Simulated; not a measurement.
# Rh2Na2As2, a composed functional: a self-consistent calculation at fixed positions

Program: an electronic-structure code (development build), plane waves with its own PAW datasets. The cell is a known structure type with other elements put in, then strained and with its atoms displaced. It was generated, and needn't be a real material.

## Input

Lengths are in Å, energies in eV and positions fractional. Keys for the starting density, mixing and convergence are left out.

```yaml
crystal:
  lattice:
    - [4.349688, 0.026117, 0.040213]
    - [0.026117, 4.386381, 0.012289]
    - [0.064912, 0.019837, 6.925799]
  atoms:
    - { symbol: Rh, position: [0.95009, 0.984655, 0.023187] }
    - { symbol: Rh, position: [0.519633, 0.514641, 0.966883] }
    - { symbol: Na, position: [0.549099, 0.9896, 0.659456] }
    - { symbol: Na, position: [0.984241, 0.474141, 0.311908] }
    - { symbol: As, position: [0.513659, 0.993344, 0.213755] }
    - { symbol: As, position: [0.96237, 0.525418, 0.789722] }
kpoints:
  mp_grid: { grid: [4, 4, 3], shift: [0.5, 0.0, 0.0] }
magnetization:
  spin_polarized: false
scf:
  occupations: { method: fermi_dirac }
  lower_state_search: "off"
hamiltonian:
  pseudopotentials: { kind: paw }
  xc: { exchange: rpw86, correlation: lda }
basis:
  ecutwfc: 420
```

## Result

- Free energy: -25861.6181 eV per cell, -4310.2697 eV per atom (its zero depends on the PAW datasets)
- Energy extrapolated to zero smearing: -25861.5410 eV per cell
- Valence electrons: 82
- k-points at the start of the run: 24
- Spin: not polarised

Electrons near each atom are the smooth valence density's integral over a sphere (radii in Å: Rh 1.40, Na 1.40, As 1.40). The spheres may overlap, only waves up to 11 Å⁻¹ are summed, and the values aren't ionic charges.

| Atom | Electrons |
|---|---|
| Rh 1 | 16.26 |
| Rh 2 | 16.26 |
| Na 3 | 8.30 |
| Na 4 | 8.29 |
| As 5 | 14.17 |
| As 6 | 14.24 |

Long-wave Fourier components of the smooth valence density, as its integral over the cell times exp(-iG·r), in electrons:

| h k l | d, Å | Re | Im |
|---|---|---|---|
| 0 0 1 | 6.925 | 29.5 | 0.19 |
| 0 1 0 | 4.386 | 0.23 | 4.31 |
| 1 0 0 | 4.349 | -0.55 | 12.8 |
| 0 1 1 | 3.715 | -4.08 | -10.8 |
| 1 0 1 | 3.714 | -1.80 | 9.87 |
| 0 1 -1 | 3.696 | 1.58 | 16.8 |
| 1 0 -1 | 3.652 | 3.35 | -0.28 |
| 0 0 2 | 3.462 | -5.34 | 0.37 |
| 1 1 0 | 3.107 | -12.7 | 1.60 |
| 1 -1 0 | 3.070 | -10.9 | 2.25 |
| 1 1 1 | 2.853 | 19.7 | 2.88 |
| 1 1 -1 | 2.817 | 20.9 | 0.34 |
| 1 -1 1 | 2.816 | 24.7 | 2.05 |
| 1 -1 -1 | 2.797 | 17.5 | -2.46 |

This state isn't known to be the ground state.
